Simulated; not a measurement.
# Ca4H8, a composed functional: a self-consistent calculation at fixed positions

Program: an electronic-structure code (development build), plane waves with its own PAW datasets. The cell is strained, with displaced atoms. It was generated, and needn't be a real material.

## Input

Lengths are in Å, energies in eV and positions fractional. Keys for the starting density, mixing and convergence are left out.

```yaml
crystal:
  lattice:
    - [5.982798, 0.029252, 0.049499]
    - [0.017651, 3.648834, -0.015272]
    - [0.056663, -0.028971, 6.867527]
  atoms:
    - { symbol: Ca, position: [0.246855, 0.223201, 0.369774] }
    - { symbol: Ca, position: [0.192631, 0.74727, 0.93017] }
    - { symbol: Ca, position: [0.721312, 0.219138, 0.083845] }
    - { symbol: Ca, position: [0.731243, 0.776352, 0.581551] }
    - { symbol: H, position: [0.193741, 0.260187, 0.087719] }
    - { symbol: H, position: [0.448247, 0.692199, 0.562136] }
    - { symbol: H, position: [0.740679, 0.206735, 0.441556] }
    - { symbol: H, position: [0.86119, 0.664877, 0.898635] }
    - { symbol: H, position: [0.027275, 0.210948, 0.730909] }
    - { symbol: H, position: [0.463159, 0.843429, 0.218161] }
    - { symbol: H, position: [0.524335, 0.244883, 0.831] }
    - { symbol: H, position: [0.889268, 0.681689, 0.302833] }
kpoints:
  mp_grid: { grid: [3, 5, 3], shift: [0.5, 0.0, 0.0] }
magnetization:
  spin_polarized: false
scf:
  occupations: { method: gaussian, width: 0.0193 }
  lower_state_search: "off"
hamiltonian:
  pseudopotentials: { kind: paw }
  xc: { exchange: { b88: 0.51, rpw86: 0.49 }, correlation: pbe }
basis:
  ecutwfc: 420
```

## Result

- Free energy: -7446.2499 eV per cell, -620.5208 eV per atom (its zero depends on the PAW datasets)
- Energy extrapolated to zero smearing: -7446.2499 eV per cell
- Valence electrons: 48
- k-points at the start of the run: 23
- Spin: not polarised

Electrons near each atom are the smooth valence density's integral over a sphere (radii in Å: Ca 1.40, H 0.66). The spheres may overlap, only waves up to 11 Å⁻¹ are summed, and the values aren't ionic charges.

| Atom | Electrons |
|---|---|
| Ca 1 | 8.45 |
| Ca 2 | 8.51 |
| Ca 3 | 8.46 |
| Ca 4 | 8.73 |
| H 5 | 0.73 |
| H 6 | 0.71 |
| H 7 | 0.70 |
| H 8 | 0.70 |
| H 9 | 0.62 |
| H 10 | 0.66 |
| H 11 | 0.64 |
| H 12 | 0.63 |

Long-wave Fourier components of the smooth valence density, as the integral over the cell of the density times exp(-iG·r), in electrons:

| h k l | d, Å | Re | Im |
|---|---|---|---|
| 0 0 1 | 6.867 | 1.86 | -2.60 |
| 1 0 0 | 5.982 | 0.36 | 1.33 |
| 1 0 1 | 4.548 | 0.20 | -0.95 |
| 1 0 -1 | 4.474 | 5.01 | -3.70 |
| 0 1 0 | 3.649 | 3.12 | -0.22 |
| 0 0 2 | 3.433 | 9.14 | 0.98 |
| 0 1 -1 | 3.233 | 10.4 | -0.12 |
| 0 1 1 | 3.211 | -11.9 | -2.51 |
| 1 1 0 | 3.129 | -1.96 | 2.58 |
| 1 -1 0 | 3.101 | 0.10 | -0.84 |
| 1 0 2 | 2.999 | 16.6 | 6.39 |
| 2 0 0 | 2.991 | -19.2 | -5.83 |
| 1 0 -2 | 2.957 | -16.5 | -0.86 |
| 1 1 1 | 2.849 | 14.0 | 6.21 |

This state isn't known to be the ground state.
